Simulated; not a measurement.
# Ru4La2, PBE: a self-consistent calculation at fixed positions

Program: an electronic-structure code (development build), plane waves with its own PAW datasets. The cell is disordered. It was generated, and needn't be a real material.

## Input

Lengths are in Å, energies in eV and positions fractional. Keys for the starting density, mixing and convergence are left out.

```yaml
crystal:
  lattice:
    - [5.999995, 0.100187, -0.283933]
    - [-0.038585, 4.383623, -0.626053]
    - [1.534421, -0.192973, 4.708892]
  atoms:
    - { symbol: Ru, position: [0.085391, 0.854354, 0.469738] }
    - { symbol: Ru, position: [0.311068, 0.616852, 0.885493] }
    - { symbol: Ru, position: [0.566635, 0.023585, 0.700782] }
    - { symbol: Ru, position: [0.967952, 0.323393, 0.304139] }
    - { symbol: La, position: [0.445562, 0.331808, 0.296612] }
    - { symbol: La, position: [0.825531, 0.76961, 0.022514] }
kpoints:
  mp_grid: { grid: [3, 4, 4], shift: [0.0, 0.5, 0.0] }
magnetization:
  spin_polarized: false
scf:
  occupations: { method: fermi_dirac }
  lower_state_search: "off"
hamiltonian:
  pseudopotentials: { kind: paw }
  xc: pbe
basis:
  ecutwfc: 420
```

## Result

- Free energy: -36011.9304 eV per cell, -6001.9884 eV per atom (its zero depends on the PAW datasets)
- Energy extrapolated to zero smearing: -36011.7971 eV per cell
- Valence electrons: 86
- k-points at the start of the run: 24
- Spin: not polarised

Electrons near each atom are the smooth valence density's integral over a sphere (radii in Å: Ru 1.40, La 1.40). The spheres may overlap, only waves up to 11 Å⁻¹ are summed, and the values aren't ionic charges.

| Atom | Electrons |
|---|---|
| Ru 1 | 15.13 |
| Ru 2 | 15.10 |
| Ru 3 | 15.06 |
| Ru 4 | 15.19 |
| La 5 | 8.55 |
| La 6 | 8.52 |

Long-wave Fourier components of the smooth valence density, as its integral over the cell times exp(-iG·r), in electrons:

| h k l | d, Å | Re | Im |
|---|---|---|---|
| 1 0 0 | 5.783 | 3.68 | -7.03 |
| 0 0 1 | 4.698 | -6.22 | -1.51 |
| 0 1 0 | 4.351 | 2.70 | 5.98 |
| 1 0 1 | 4.252 | -7.18 | -20.3 |
| 1 1 0 | 3.589 | 4.61 | 12.4 |
| 0 1 -1 | 3.537 | 1.53 | -3.57 |
| 1 -1 0 | 3.374 | -11.0 | 5.84 |
| 1 -1 1 | 3.244 | -1.87 | 3.18 |
| 1 0 -1 | 3.242 | -11.1 | 19.4 |
| 0 1 1 | 2.932 | -23.4 | 14.3 |
| 2 0 0 | 2.892 | 13.3 | 0.49 |
| 1 1 1 | 2.872 | -13.6 | 0.60 |
| 1 1 -1 | 2.832 | 9.12 | 3.63 |
| 2 0 1 | 2.827 | -9.97 | 6.11 |

This state isn't known to be the ground state.
